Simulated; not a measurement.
# K2Ho2Se4, r2SCAN +U: a self-consistent calculation at fixed positions

Program: an electronic-structure code (development build), plane waves with its own PAW datasets. The cell is a known structure type with other elements put in, at an estimated volume. It was generated, and needn't be a real material.

## Input

Lengths are in Å, energies in eV and positions fractional. Keys for the starting density, mixing and convergence are left out.

```yaml
crystal:
  lattice:
    - [0.0, 7.27681345, 0.0]
    - [-2.10063607, 1.21280522, 7.70709651]
    - [2.10063607, 1.21280522, 7.70709651]
  atoms:
    - { symbol: K, position: [0.25, 0.25, 0.25] }
    - { symbol: K, position: [0.75, 0.75, 0.75] }
    - { symbol: Ho, position: [0.0, 0.0, 0.0], spin: 4.0 }
    - { symbol: Ho, position: [0.5, 0.5, 0.5], spin: 4.0 }
    - { symbol: Se, position: [0.368235, 0.895295, 0.895295] }
    - { symbol: Se, position: [0.868235, 0.395295, 0.395295] }
    - { symbol: Se, position: [0.131765, 0.604705, 0.604705] }
    - { symbol: Se, position: [0.631765, 0.104705, 0.104705] }
kpoints:
  mp_grid: { grid: [3, 5, 5], shift: [0.0, 0.5, 0.5] }
magnetization:
  spin_polarized: true
scf:
  occupations: { method: fermi_dirac, width: 0.0148 }
hamiltonian:
  pseudopotentials: { kind: paw }
  xc: r2scan
  hubbard:
    projectors: all-electron-ortho-atomic
    sites: [{ species: Ho, l: f, u: 6.87, j: 0.68 }]
basis:
  ecutwfc: 500
```

## Result

- Free energy: -47679.1051 eV per cell, -5959.8881 eV per atom (its zero depends on the PAW datasets)
- Energy extrapolated to zero smearing: -47679.1051 eV per cell
- Valence electrons: 124
- k-points at the start of the run: 38 (the crystal's symmetry wasn't imposed)
- Spin: collinear
- Total spin moment of the cell: about 8.0 μB

Electrons near each atom are the smooth valence density's integral over a sphere (radii in Å: K 1.40, Ho 1.40, Se 1.40). The spheres may overlap, only waves up to 11 Å⁻¹ are summed, and the values aren't ionic charges. The spin moments are the program's own, from other spheres that don't overlap.

| Atom | Electrons | Spin moment, μB |
|---|---|---|
| K 1 | 7.83 | 0.00 |
| K 2 | 7.83 | 0.00 |
| Ho 3 | 18.59 | 4.03 |
| Ho 4 | 18.59 | 4.03 |
| Se 5 | 15.14 | -0.03 |
| Se 6 | 15.14 | -0.03 |
| Se 7 | 15.14 | -0.03 |
| Se 8 | 15.14 | -0.03 |

Long-wave Fourier components of the smooth valence density, as its integral over the cell times exp(-iG·r), in electrons:

| h k l | d, Å | Re | Im |
|---|---|---|---|
| 0 1 1 | 7.707 | 37.6 | 0.00 |
| 0 2 2 | 3.853 | -1.15 | 0.00 |
| 1 0 1 | 3.594 | 13.9 | 0.00 |
| 1 1 0 | 3.594 | 13.9 | 0.00 |
| 2 0 0 | 3.594 | 13.9 | 0.00 |
| 1 0 -1 | 3.471 | -6.67 | 0.00 |
| 1 -1 0 | 3.471 | -6.67 | 0.00 |
| 2 1 1 | 3.471 | -6.67 | 0.00 |
| 1 1 2 | 3.079 | 79.5 | 0.00 |
| 1 2 1 | 3.079 | 79.5 | 0.00 |
| 2 -1 -1 | 3.079 | 79.5 | 0.00 |
| 2 2 2 | 2.859 | -1.35 | 0.00 |
| 1 -2 -1 | 2.859 | -1.35 | 0.00 |
| 1 -1 -2 | 2.859 | -1.35 | 0.00 |

This state isn't known to be the ground state. An open f shell has many self-consistent states, and a run often ends in a higher one.
